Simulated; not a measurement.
# MnCo, PBE: a self-consistent calculation at fixed positions

Program: an electronic-structure code (development build), plane waves with its own PAW datasets. The cell is a known structure type with other elements put in, at an estimated volume, with no exact symmetry. It was generated, and needn't be a real material.

## Input

Lengths are in Å, energies in eV and positions fractional. Keys for the starting density, mixing and convergence are left out.

```yaml
crystal:
  lattice:
    - [2.48222656, 0.13794393, -0.06967374]
    - [-1.33639602, 2.15427812, 0.04724528]
    - [0.19599963, 0.03570364, 4.10656139]
  atoms:
    - { symbol: Mn, position: [0.336062188, 0.684359511, 0.259642639], spin: 2.97, spin_axis: [0.0, 0.0, 1.0] }
    - { symbol: Co, position: [0.67511331, 0.326370039, 0.757124677], spin: 1.98, spin_axis: [0.95002, 0.0, 0.31218] }
kpoints:
  mp_grid: { grid: [8, 8, 5], shift: [0.0, 0.5, 0.5] }
magnetization:
  noncollinear: true
  spin_orbit: false
scf:
  occupations: { method: cold, width: 0.0746 }
hamiltonian:
  pseudopotentials: { kind: paw }
  xc: pbe
basis:
  ecutwfc: 420
```

## Result

The moments were held by a constraint that the input above leaves out: spin_locking {"lock_directions": true}.

- Free energy: -9024.7542 eV per cell, -4512.3771 eV per atom (its zero depends on the PAW datasets)
- Energy extrapolated to zero smearing: -9024.7543 eV per cell
- Valence electrons: 32
- k-points at the start of the run: 160
- Spin: spinor wavefunctions
- Total spin moment of the cell: about (0.8, 0.0, 0.3) μB

Electrons near each atom are the smooth valence density's integral over a sphere (radii in Å: Mn 1.40, Co 1.39). The spheres may overlap, only waves up to 11 Å⁻¹ are summed, and the values aren't ionic charges. The spin moments are the program's own, under a smooth weight round each atom that overlaps its neighbours', so an atom can show some of a neighbour's spin and they needn't add up to the total.

| Atom | Electrons | Spin moment (x, y, z), μB |
|---|---|---|
| Mn 1 | 14.96 | 0.00, 0.00, 0.00 |
| Co 2 | 17.03 | 0.79, 0.00, 0.26 |

Long-wave Fourier components of the smooth valence density, as its integral over the cell times exp(-iG·r), in electrons:

| h k l | d, Å | Re | Im |
|---|---|---|---|
| 0 0 1 | 4.110 | -0.10 | 2.15 |
| 0 1 0 | 2.225 | -8.09 | -1.67 |
| 1 0 0 | 2.182 | -8.79 | 2.19 |
| 1 -1 0 | 2.159 | -10.5 | -1.73 |
| 0 0 2 | 2.055 | -17.3 | 1.79 |
| 0 1 1 | 1.967 | 14.9 | -2.19 |
| 0 1 -1 | 1.947 | -14.8 | 0.64 |
| 1 0 1 | 1.946 | -14.4 | 0.23 |
| 1 -1 1 | 1.921 | 13.2 | -1.91 |
| 1 0 -1 | 1.909 | 14.2 | 1.24 |
| 1 -1 -1 | 1.903 | -13.1 | 0.55 |
| 0 1 2 | 1.519 | 5.39 | 0.99 |
| 1 0 2 | 1.514 | 5.89 | -2.49 |
| 0 1 -2 | 1.501 | 5.33 | 2.08 |
